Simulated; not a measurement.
# Fe2As2, r2SCAN: a self-consistent calculation at fixed positions

Program: an electronic-structure code (development build), plane waves with its own PAW datasets. The cell is a known structure type with other elements put in, at an estimated volume. It was generated, and needn't be a real material.

## Input

Lengths are in Å, energies in eV and positions fractional. Keys for the starting density, mixing and convergence are left out.

```yaml
crystal:
  lattice:
    - [5.26201035, 2.63100517, 2.63100517]
    - [2.63100517, 5.26201035, 2.63100517]
    - [2.63100517, 2.63100517, 5.26201035]
  atoms:
    - { symbol: Fe, position: [0.0, 0.0, 0.0], spin: 5.0 }
    - { symbol: Fe, position: [0.5, 0.5, 0.5], spin: -5.0 }
    - { symbol: As, position: [0.25, 0.25, 0.25] }
    - { symbol: As, position: [0.75, 0.75, 0.75] }
kpoints:
  mp_grid: { grid: [6, 6, 6], shift: [0.0, 0.0, 0.0] }
magnetization:
  spin_polarized: true
scf:
  occupations: { method: fermi_dirac, width: 0.0202 }
hamiltonian:
  pseudopotentials: { kind: paw }
  xc: r2scan
basis:
  ecutwfc: 500
```

## Result

- Free energy: -18700.0145 eV per cell, -4675.0036 eV per atom (its zero depends on the PAW datasets)
- Energy extrapolated to zero smearing: -18700.0123 eV per cell
- Valence electrons: 62
- k-points at the start of the run: 32
- Spin: collinear
- Total spin moment of the cell: about 0.0 μB

Electrons near each atom are the smooth valence density's integral over a sphere (radii in Å: Fe 1.40, As 1.40). The spheres may overlap, only waves up to 11 Å⁻¹ are summed, and the values aren't ionic charges. The spin moments are the program's own, from other spheres that don't overlap.

| Atom | Electrons | Spin moment, μB |
|---|---|---|
| Fe 1 | 15.19 | 3.39 |
| Fe 2 | 15.19 | -3.39 |
| As 3 | 14.21 | 0.00 |
| As 4 | 14.21 | 0.00 |

Long-wave Fourier components of the smooth valence density, as its integral over the cell times exp(-iG·r), in electrons:

| h k l | d, Å | Re | Im |
|---|---|---|---|
| 0 1 1 | 3.038 | 2.44 | 0.00 |
| 1 0 1 | 3.038 | 2.44 | 0.00 |
| 1 1 0 | 3.038 | 2.44 | 0.00 |
| 2 2 2 | 3.038 | 2.44 | 0.00 |
| 1 1 2 | 2.631 | 39.2 | 0.00 |
| 1 2 1 | 2.631 | 39.2 | 0.00 |
| 2 1 1 | 2.631 | 39.2 | 0.00 |
| 0 1 -1 | 1.860 | 28.8 | 0.00 |
| 1 0 -1 | 1.860 | 28.8 | 0.00 |
| 1 -1 0 | 1.860 | 28.8 | 0.00 |
| 2 3 3 | 1.860 | 28.8 | 0.00 |
| 3 2 3 | 1.860 | 28.8 | 0.00 |
| 3 3 2 | 1.860 | 28.8 | 0.00 |
| 0 2 0 | 1.587 | 2.13 | 0.00 |

This state isn't known to be the ground state.
